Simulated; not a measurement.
# S2Be2O8, a composed functional: a self-consistent calculation at fixed positions

Program: an electronic-structure code (development build), plane waves with its own PAW datasets. The cell is a slab in vacuum. It was generated, and needn't be a real material.

## Input

Lengths are in Å, energies in eV and positions fractional. Keys for the starting density, mixing and convergence are left out.

```yaml
crystal:
  lattice:
    - [4.759974, 0.0, 0.0]
    - [2.068141, -4.139921, 0.0]
    - [0.0, 0.0, 22.90840833]
  atoms:
    - { symbol: S, position: [0.716485, 0.777028, 0.47107119] }
    - { symbol: S, position: [0.311234, 0.471786, 0.62281861] }
    - { symbol: Be, position: [0.008757, 0.101766, 0.4271604] }
    - { symbol: Be, position: [0.679093, 0.725663, 0.59366921] }
    - { symbol: O, position: [0.999646, 0.972591, 0.3710428] }
    - { symbol: O, position: [0.70075, 0.637571, 0.52167522] }
    - { symbol: O, position: [0.003379, 0.855015, 0.46919361] }
    - { symbol: O, position: [0.627946, 0.538835, 0.6289572] }
    - { symbol: O, position: [0.375636, 0.037673, 0.44861566] }
    - { symbol: O, position: [0.994539, 0.759197, 0.61365257] }
    - { symbol: O, position: [0.792321, 0.460681, 0.42958629] }
    - { symbol: O, position: [0.44154, 0.180644, 0.59017331] }
kpoints:
  mp_grid: { grid: [4, 4, 1], shift: [0.0, 0.5, 0.0] }
magnetization:
  spin_polarized: false
scf:
  occupations: { method: fermi_dirac, width: 0.0264 }
  lower_state_search: "off"
hamiltonian:
  pseudopotentials: { kind: paw }
  xc: { exchange: rpbe, correlation: pbe }
efield:
  axis: 3
  dipole_correction: true
  amplitude: 0.087
basis:
  ecutwfc: 420
```

## Result

- Free energy: -6542.7808 eV per cell, -545.2317 eV per atom (its zero depends on the PAW datasets)
- Energy extrapolated to zero smearing: -6542.7535 eV per cell
- Valence electrons: 64
- k-points at the start of the run: 8
- Spin: not polarised

Electrons near each atom are the smooth valence density's integral over a sphere (radii in Å: S 1.32, Be 1.31, O 0.95). The spheres may overlap, only waves up to 11 Å⁻¹ are summed, and the values aren't ionic charges.

| Atom | Electrons |
|---|---|
| S 1 | 9.24 |
| S 2 | 8.21 |
| Be 3 | 6.04 |
| Be 4 | 5.34 |
| O 5 | 5.41 |
| O 6 | 6.20 |
| O 7 | 5.89 |
| O 8 | 5.95 |
| O 9 | 5.77 |
| O 10 | 5.90 |
| O 11 | 5.83 |
| O 12 | 6.01 |

Long-wave Fourier components of the smooth valence density, as its integral over the cell times exp(-iG·r), in electrons:

| h k l | d, Å | Re | Im |
|---|---|---|---|
| 0 0 1 | 22.908 | -53.9 | 5.49 |
| 0 0 2 | 11.454 | 29.3 | -6.14 |
| 0 0 3 | 7.636 | -2.88 | 0.40 |
| 0 0 4 | 5.727 | -13.2 | 9.08 |
| 0 0 5 | 4.582 | 14.8 | -17.4 |
| 1 0 0 | 4.258 | 1.58 | 9.17 |
| 1 0 1 | 4.186 | -0.05 | -16.2 |
| 1 0 -1 | 4.186 | -1.85 | -1.05 |
| 0 1 0 | 4.140 | -0.12 | 11.1 |
| 0 1 1 | 4.074 | -2.05 | -19.2 |
| 0 1 -1 | 4.074 | 0.78 | -0.61 |
| 1 0 2 | 3.991 | -2.10 | 18.1 |
| 1 0 -2 | 3.991 | 1.16 | -3.93 |
| 1 1 0 | 3.991 | -2.57 | -0.92 |

This state isn't known to be the ground state.
